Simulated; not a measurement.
# KScO2, PBE: a self-consistent calculation at fixed positions

Program: an electronic-structure code (development build), plane waves with its own PAW datasets. The cell is a known structure type with other elements put in, then strained and with its atoms displaced. It was generated, and needn't be a real material.

## Input

Lengths are in Å, energies in eV and positions fractional. Keys for the starting density, mixing and convergence are left out.

```yaml
crystal:
  lattice:
    - [3.497042, -0.020902, -0.015631]
    - [-1.766622, 2.946411, 0.016499]
    - [-0.014708, -1.940126, 6.039665]
  atoms:
    - { symbol: K, position: [0.491413, 0.997452, 0.532699] }
    - { symbol: Sc, position: [0.995599, 0.0161, 0.996088] }
    - { symbol: O, position: [0.257086, 0.496429, 0.776335] }
    - { symbol: O, position: [0.737796, 0.449151, 0.219022] }
kpoints:
  mp_grid: { grid: [6, 6, 3], shift: [0.5, 0.0, 0.0] }
magnetization:
  spin_polarized: false
scf:
  occupations: { method: gaussian, width: 0.0847 }
  lower_state_search: "off"
hamiltonian:
  pseudopotentials: { kind: paw }
  xc: pbe
basis:
  ecutwfc: 420
```

## Result

- Free energy: -4813.0244 eV per cell, -1203.2561 eV per atom (its zero depends on the PAW datasets)
- Energy extrapolated to zero smearing: -4813.0244 eV per cell
- Valence electrons: 32
- k-points at the start of the run: 54
- Spin: not polarised

Electrons near each atom are the smooth valence density's integral over a sphere (radii in Å: K 1.40, Sc 1.40, O 0.95). The spheres may overlap, only waves up to 11 Å⁻¹ are summed, and the values aren't ionic charges.

| Atom | Electrons |
|---|---|
| K 1 | 8.00 |
| Sc 2 | 9.34 |
| O 3 | 5.61 |
| O 4 | 5.54 |

Long-wave Fourier components of the smooth valence density, as the integral over the cell of the density times exp(-iG·r), in electrons:

| h k l | d, Å | Re | Im |
|---|---|---|---|
| 0 0 1 | 6.045 | 3.80 | 1.76 |
| 0 0 2 | 3.023 | 2.41 | -1.97 |
| 1 -1 0 | 2.985 | 0.28 | 0.76 |
| 1 0 0 | 2.946 | 0.57 | -0.13 |
| 0 1 -1 | 2.895 | 0.88 | -1.87 |
| 1 -1 1 | 2.857 | 2.02 | 1.35 |
| 1 0 -1 | 2.842 | 1.93 | 1.24 |
| 0 1 0 | 2.798 | 2.18 | -1.99 |
| 1 -1 -1 | 2.526 | 17.0 | 0.27 |
| 1 0 1 | 2.490 | 17.0 | -0.11 |
| 0 1 -2 | 2.458 | 16.4 | 1.98 |
| 1 0 -2 | 2.312 | -0.62 | -1.73 |
| 1 -1 2 | 2.309 | -0.64 | 2.47 |
| 0 1 1 | 2.288 | -1.07 | -0.14 |

This state isn't known to be the ground state.
